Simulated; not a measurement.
# Ga4Se4, r2SCAN: a self-consistent calculation at fixed positions

Program: an electronic-structure code (development build), plane waves with its own PAW datasets. The cell is a known structure type with other elements put in, at an estimated volume, with no exact symmetry. It was generated, and needn't be a real material.

## Input

Lengths are in Å, energies in eV and positions fractional. Keys for the starting density, mixing and convergence are left out.

```yaml
crystal:
  lattice:
    - [1.89588712, 3.41857711, -0.0422122]
    - [-1.81941122, 3.37442373, -0.0061921]
    - [-0.1557364, -0.12082597, 16.06437263]
  atoms:
    - { symbol: Ga, position: [0.316517, 0.355512, 0.171046] }
    - { symbol: Ga, position: [0.654525, 0.65157, 0.666009] }
    - { symbol: Ga, position: [0.339075, 0.331685, 0.32892] }
    - { symbol: Ga, position: [0.656553, 0.656583, 0.828591] }
    - { symbol: Se, position: [0.339811, 0.349281, 0.596154] }
    - { symbol: Se, position: [0.650258, 0.677848, 0.098327] }
    - { symbol: Se, position: [0.306796, 0.350928, 0.895909] }
    - { symbol: Se, position: [0.693793, 0.654872, 0.401943] }
kpoints:
  mp_grid: { grid: [6, 6, 2], shift: [0.5, 0.5, 0.0] }
magnetization:
  spin_polarized: false
scf:
  occupations: { method: fermi_dirac }
  lower_state_search: "off"
hamiltonian:
  pseudopotentials: { kind: paw }
  xc: r2scan
basis:
  ecutwfc: 500
```

## Result

- Free energy: -37078.7353 eV per cell, -4634.8419 eV per atom (its zero depends on the PAW datasets)
- Energy extrapolated to zero smearing: -37078.7352 eV per cell
- Valence electrons: 116
- k-points at the start of the run: 36
- Spin: not polarised

Electrons near each atom are the smooth valence density's integral over a sphere (radii in Å: Ga 1.40, Se 1.40). The spheres may overlap, only waves up to 11 Å⁻¹ are summed, and the values aren't ionic charges.

| Atom | Electrons |
|---|---|
| Ga 1 | 12.03 |
| Ga 2 | 12.05 |
| Ga 3 | 12.02 |
| Ga 4 | 12.06 |
| Se 5 | 15.12 |
| Se 6 | 15.08 |
| Se 7 | 15.12 |
| Se 8 | 15.08 |

Long-wave Fourier components of the smooth valence density, as the integral over the cell of the density times exp(-iG·r), in electrons:

| h k l | d, Å | Re | Im |
|---|---|---|---|
| 0 0 1 | 16.061 | -0.85 | 0.12 |
| 0 0 2 | 8.030 | -6.78 | 0.00 |
| 0 0 3 | 5.354 | -1.99 | 0.60 |
| 0 0 4 | 4.015 | -57.6 | -2.61 |
| 1 1 0 | 3.396 | -39.6 | -0.12 |
| 1 1 -1 | 3.332 | -7.32 | -4.05 |
| 1 1 1 | 3.312 | 6.32 | 1.13 |
| 1 0 0 | 3.291 | -40.7 | -1.38 |
| 1 0 -1 | 3.239 | 5.02 | -1.11 |
| 0 1 0 | 3.228 | -46.1 | 1.13 |
| 0 0 5 | 3.212 | 1.33 | -2.09 |
| 1 0 1 | 3.208 | -4.25 | -3.43 |
| 0 1 1 | 3.170 | -4.02 | -0.23 |
| 0 1 -1 | 3.158 | 6.00 | 2.61 |

This state isn't known to be the ground state.
